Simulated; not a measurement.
# O4Cu4, a composed functional: a self-consistent calculation at fixed positions

Program: an electronic-structure code (development build), plane waves with its own PAW datasets. The cell is a known structure type with other elements put in, then strained and with its atoms displaced. It was generated, and needn't be a real material.

## Input

Lengths are in Å, energies in eV and positions fractional. Keys for the starting density, mixing and convergence are left out.

```yaml
crystal:
  lattice:
    - [5.487007, -0.00309, 0.016009]
    - [-0.001478, 2.617405, 0.006745]
    - [-1.750897, 0.014879, 5.402326]
  atoms:
    - { symbol: O, position: [0.30074, 0.478709, 0.383106] }
    - { symbol: O, position: [0.726728, 0.949276, 0.140277] }
    - { symbol: O, position: [0.698541, 0.495891, 0.65372] }
    - { symbol: O, position: [0.29014, 0.007663, 0.838536] }
    - { symbol: Cu, position: [0.505072, 0.070413, 0.505072], spin: 1.0 }
    - { symbol: Cu, position: [0.502352, 0.513956, 0.000178], spin: 1.0 }
    - { symbol: Cu, position: [0.011984, 0.040066, 0.994172], spin: 1.0 }
    - { symbol: Cu, position: [0.005627, 0.518747, 0.499737], spin: 1.0 }
kpoints:
  mp_grid: { grid: [4, 7, 4], shift: [0.5, 0.0, 0.5] }
magnetization:
  spin_polarized: true
scf:
  occupations: { method: fermi_dirac }
hamiltonian:
  pseudopotentials: { kind: paw }
  xc: { exchange: { rpbe: 0.4, pbe: 0.6 }, correlation: lyp }
basis:
  ecutwfc: 420
```

## Result

- Free energy: -28776.5383 eV per cell, -3597.0673 eV per atom (its zero depends on the PAW datasets)
- Energy extrapolated to zero smearing: -28776.5065 eV per cell
- Valence electrons: 100
- k-points at the start of the run: 56
- Spin: collinear, with every site's spin moment under 0.01 μB

Electrons near each atom are the smooth valence density's integral over a sphere (radii in Å: O 0.95, Cu 1.40). The spheres may overlap, only waves up to 11 Å⁻¹ are summed, and the values aren't ionic charges.

| Atom | Electrons |
|---|---|
| O 1 | 5.95 |
| O 2 | 5.76 |
| O 3 | 5.87 |
| O 4 | 5.74 |
| Cu 5 | 21.53 |
| Cu 6 | 20.37 |
| Cu 7 | 18.61 |
| Cu 8 | 18.57 |

Long-wave Fourier components of the smooth valence density, as its integral over the cell times exp(-iG·r), in electrons:

| h k l | d, Å | Re | Im |
|---|---|---|---|
| 0 0 1 | 5.407 | -0.78 | 2.39 |
| 1 0 0 | 5.225 | -5.47 | -0.99 |
| 1 0 -1 | 4.508 | 0.00 | 1.28 |
| 1 0 1 | 3.289 | 1.61 | -0.16 |
| 1 0 -2 | 2.772 | -14.3 | -3.30 |
| 0 0 2 | 2.704 | 51.3 | 0.06 |
| 2 0 -1 | 2.697 | -1.33 | -1.16 |
| 0 1 0 | 2.617 | -1.81 | -5.96 |
| 2 0 0 | 2.612 | 40.1 | -3.51 |
| 0 1 1 | 2.361 | 10.9 | 3.65 |
| 0 1 -1 | 2.351 | 8.74 | 2.23 |
| 1 1 0 | 2.341 | 0.05 | 2.29 |
| 1 -1 0 | 2.340 | 3.45 | -3.11 |
| 1 -1 -1 | 2.267 | 36.2 | 10.2 |

This state isn't known to be the ground state.
